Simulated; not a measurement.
# YTaMg2O6, r2SCAN: a self-consistent calculation at fixed positions

Program: an electronic-structure code (development build), plane waves with its own PAW datasets. The cell is a known structure type with other elements put in, then strained and with its atoms displaced. It was generated, and needn't be a real material.

## Input

Lengths are in Å, energies in eV and positions fractional. Keys for the starting density, mixing and convergence are left out.

```yaml
crystal:
  lattice:
    - [-0.0576, 3.907554, 3.929138]
    - [3.771271, -0.012976, 3.884513]
    - [3.719731, 3.811388, 0.038565]
  atoms:
    - { symbol: "Y", position: [0.995744, 0.001038, 0.0021] }
    - { symbol: Ta, position: [0.493632, 0.502059, 0.497602] }
    - { symbol: Mg, position: [0.245292, 0.250964, 0.255952] }
    - { symbol: Mg, position: [0.753223, 0.747838, 0.751892] }
    - { symbol: O, position: [0.742459, 0.258684, 0.256742] }
    - { symbol: O, position: [0.265708, 0.738591, 0.253167] }
    - { symbol: O, position: [0.260545, 0.737854, 0.740347] }
    - { symbol: O, position: [0.737964, 0.260541, 0.740576] }
    - { symbol: O, position: [0.262187, 0.256063, 0.73915] }
    - { symbol: O, position: [0.735687, 0.737683, 0.269168] }
kpoints:
  mp_grid: { grid: [4, 4, 4], shift: [0.0, 0.0, 0.5] }
magnetization:
  spin_polarized: false
scf:
  occupations: { method: fermi_dirac }
  lower_state_search: "off"
hamiltonian:
  pseudopotentials: { kind: paw }
  xc: r2scan
basis:
  ecutwfc: 500
```

## Result

- Free energy: -21074.8591 eV per cell, -2107.4859 eV per atom (its zero depends on the PAW datasets)
- Energy extrapolated to zero smearing: -21074.8591 eV per cell
- Valence electrons: 80
- k-points at the start of the run: 32
- Spin: not polarised

Electrons near each atom are the smooth valence density's integral over a sphere (radii in Å: Y 1.40, Ta 1.40, Mg 1.40, O 0.95). The spheres may overlap, only waves up to 11 Å⁻¹ are summed, and the values aren't ionic charges.

| Atom | Electrons |
|---|---|
| Y 1 | 10.33 |
| Ta 2 | 13.54 |
| Mg 3 | 8.46 |
| Mg 4 | 8.46 |
| O 5 | 5.98 |
| O 6 | 5.94 |
| O 7 | 5.98 |
| O 8 | 5.91 |
| O 9 | 5.91 |
| O 10 | 5.91 |

Long-wave Fourier components of the smooth valence density, as its integral over the cell times exp(-iG·r), in electrons:

| h k l | d, Å | Re | Im |
|---|---|---|---|
| 1 0 0 | 4.512 | -3.52 | -0.12 |
| 0 1 0 | 4.444 | -3.67 | 0.03 |
| 1 1 1 | 4.421 | -3.23 | -0.32 |
| 0 0 1 | 4.364 | -3.61 | -0.20 |
| 1 1 0 | 3.887 | 10.4 | -0.12 |
| 1 0 1 | 3.864 | 10.3 | 0.57 |
| 0 1 1 | 3.773 | 10.0 | 0.17 |
| 2 1 1 | 2.770 | 15.7 | 0.46 |
| 1 -1 0 | 2.739 | 15.6 | 0.68 |
| 0 1 -1 | 2.712 | 15.5 | 0.02 |
| 1 0 -1 | 2.709 | 15.5 | 0.35 |
| 1 2 1 | 2.706 | 15.4 | -0.23 |
| 1 1 2 | 2.662 | 15.2 | -0.90 |
| 2 0 1 | 2.359 | -0.65 | -0.29 |

This state isn't known to be the ground state.
